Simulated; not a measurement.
# KSmS2, r2SCAN0: a self-consistent calculation at fixed positions

Program: an electronic-structure code (development build), plane waves with its own PAW datasets. The cell matches entry 2020010 of the Crystallography Open Database, at 1.039 times its volume per atom.

## Input

Lengths are in Å, energies in eV and positions fractional. Keys for the starting density, mixing and convergence are left out.

```yaml
crystal:
  lattice:
    - [2.084879, 3.611114, 0.0]
    - [-2.084879, 3.611114, 0.0]
    - [0.0, -2.407409, 7.388779]
  atoms:
    - { symbol: K, position: [0.0, 0.0, 0.0] }
    - { symbol: Sm, position: [0.5, 0.5, 0.5], spin: 5.0 }
    - { symbol: S, position: [0.2352, 0.2352, 0.7056] }
    - { symbol: S, position: [0.7648, 0.7648, 0.2944] }
kpoints:
  mp_grid: { grid: [5, 5, 3], shift: [0, 0, 0] }
magnetization:
  spin_polarized: true
scf:
  occupations: { method: fermi_dirac }
hamiltonian:
  pseudopotentials: { kind: paw }
  xc: r2scan0
basis:
  ecutwfc: 500
```

## Result

- Free energy: -11617.9844 eV per cell, -2904.4961 eV per atom (its zero depends on the PAW datasets)
- Energy extrapolated to zero smearing: -11617.9844 eV per cell
- Valence electrons: 37
- k-points at the start of the run: 24
- Spin: collinear
- Total spin moment of the cell: about 5.0 μB

Electrons near each atom are the smooth valence density's integral over a sphere (radii in Å: K 1.40, Sm 1.40, S 1.32). The spheres may overlap, only waves up to 11 Å⁻¹ are summed, and the values aren't ionic charges. The spin moments are the program's own, from other spheres that don't overlap.

| Atom | Electrons | Spin moment, μB |
|---|---|---|
| K 1 | 7.84 | 0.00 |
| Sm 2 | 13.44 | 5.04 |
| S 3 | 5.40 | -0.05 |
| S 4 | 5.40 | -0.05 |

Long-wave Fourier components of the smooth valence density, as its integral over the cell times exp(-iG·r), in electrons:

| h k l | d, Å | Re | Im |
|---|---|---|---|
| 0 0 1 | 7.389 | -9.03 | 0.00 |
| 0 0 2 | 3.694 | 9.89 | 0.00 |
| 0 1 0 | 3.564 | -3.39 | 0.00 |
| 1 0 0 | 3.564 | -3.39 | 0.00 |
| 1 1 -1 | 3.564 | -3.39 | 0.00 |
| 0 1 -1 | 3.433 | 8.69 | 0.00 |
| 1 0 -1 | 3.433 | 8.69 | 0.00 |
| 1 1 0 | 3.433 | 8.69 | 0.00 |
| 1 1 -2 | 3.025 | 18.8 | 0.00 |
| 0 1 1 | 3.025 | 18.8 | 0.00 |
| 1 0 1 | 3.025 | 18.8 | 0.00 |
| 0 1 -2 | 2.800 | -1.12 | 0.00 |
| 1 0 -2 | 2.800 | -1.12 | 0.00 |
| 1 1 1 | 2.800 | -1.13 | 0.00 |

This state isn't known to be the ground state. A hybrid can settle in a wrong state on a partly filled d or f shell, so these values are doubtful.
